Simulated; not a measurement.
# W3Al6, PBE: a self-consistent calculation at fixed positions

Program: an electronic-structure code (development build), plane waves with its own PAW datasets. The cell is disordered. It was generated, and needn't be a real material.

## Input

Lengths are in Å, energies in eV and positions fractional. Keys for the starting density, mixing and convergence are left out.

```yaml
crystal:
  lattice:
    - [5.184459, 0.647435, -0.284089]
    - [0.44172, 4.621594, -0.447412]
    - [-0.113031, -0.745331, 5.830074]
  atoms:
    - { symbol: W, position: [0.088975, 0.848615, 0.550318] }
    - { symbol: W, position: [0.644675, 0.298999, 0.494445] }
    - { symbol: W, position: [0.93804, 0.551466, 0.869016] }
    - { symbol: Al, position: [0.068447, 0.22081, 0.281682] }
    - { symbol: Al, position: [0.281473, 0.880911, 0.970832] }
    - { symbol: Al, position: [0.390417, 0.240431, 0.811122] }
    - { symbol: Al, position: [0.692795, 0.057099, 0.071694] }
    - { symbol: Al, position: [0.328188, 0.518134, 0.189495] }
    - { symbol: Al, position: [0.729921, 0.665681, 0.26373] }
kpoints:
  mp_grid: { grid: [4, 4, 3], shift: [0.0, 0.0, 0.5] }
magnetization:
  spin_polarized: false
scf:
  occupations: { method: fermi_dirac }
  lower_state_search: "off"
hamiltonian:
  pseudopotentials: { kind: paw }
  xc: pbe
basis:
  ecutwfc: 420
```

## Result

- Free energy: -34369.9196 eV per cell, -3818.8800 eV per atom (its zero depends on the PAW datasets)
- Energy extrapolated to zero smearing: -34369.8170 eV per cell
- Valence electrons: 60
- k-points at the start of the run: 26
- Spin: not polarised

Electrons near each atom are the smooth valence density's integral over a sphere (radii in Å: W 1.40, Al 1.40). The spheres may overlap, only waves up to 11 Å⁻¹ are summed, and the values aren't ionic charges.

| Atom | Electrons |
|---|---|
| W 1 | 12.46 |
| W 2 | 12.66 |
| W 3 | 12.59 |
| Al 4 | 2.78 |
| Al 5 | 2.86 |
| Al 6 | 2.91 |
| Al 7 | 2.98 |
| Al 8 | 3.11 |
| Al 9 | 2.88 |

Long-wave Fourier components of the smooth valence density, as its integral over the cell times exp(-iG·r), in electrons:

| h k l | d, Å | Re | Im |
|---|---|---|---|
| 0 0 1 | 5.726 | -10.0 | 7.27 |
| 1 0 0 | 5.098 | 11.0 | 5.34 |
| 0 1 0 | 4.448 | -6.26 | 0.81 |
| 0 1 -1 | 3.933 | -2.83 | 7.42 |
| 1 0 -1 | 3.888 | 2.39 | -9.13 |
| 1 1 0 | 3.761 | 7.19 | 6.30 |
| 1 0 1 | 3.732 | 3.06 | 6.71 |
| 1 1 -1 | 3.493 | -19.7 | -1.36 |
| 0 1 1 | 3.203 | -9.87 | 0.14 |
| 1 -1 0 | 3.052 | -8.90 | -18.1 |
| 1 1 1 | 2.882 | -18.2 | -8.20 |
| 0 0 2 | 2.863 | 11.1 | 3.46 |
| 1 -1 1 | 2.837 | 5.71 | 4.99 |
| 0 1 -2 | 2.675 | 0.52 | 6.57 |

This state isn't known to be the ground state.
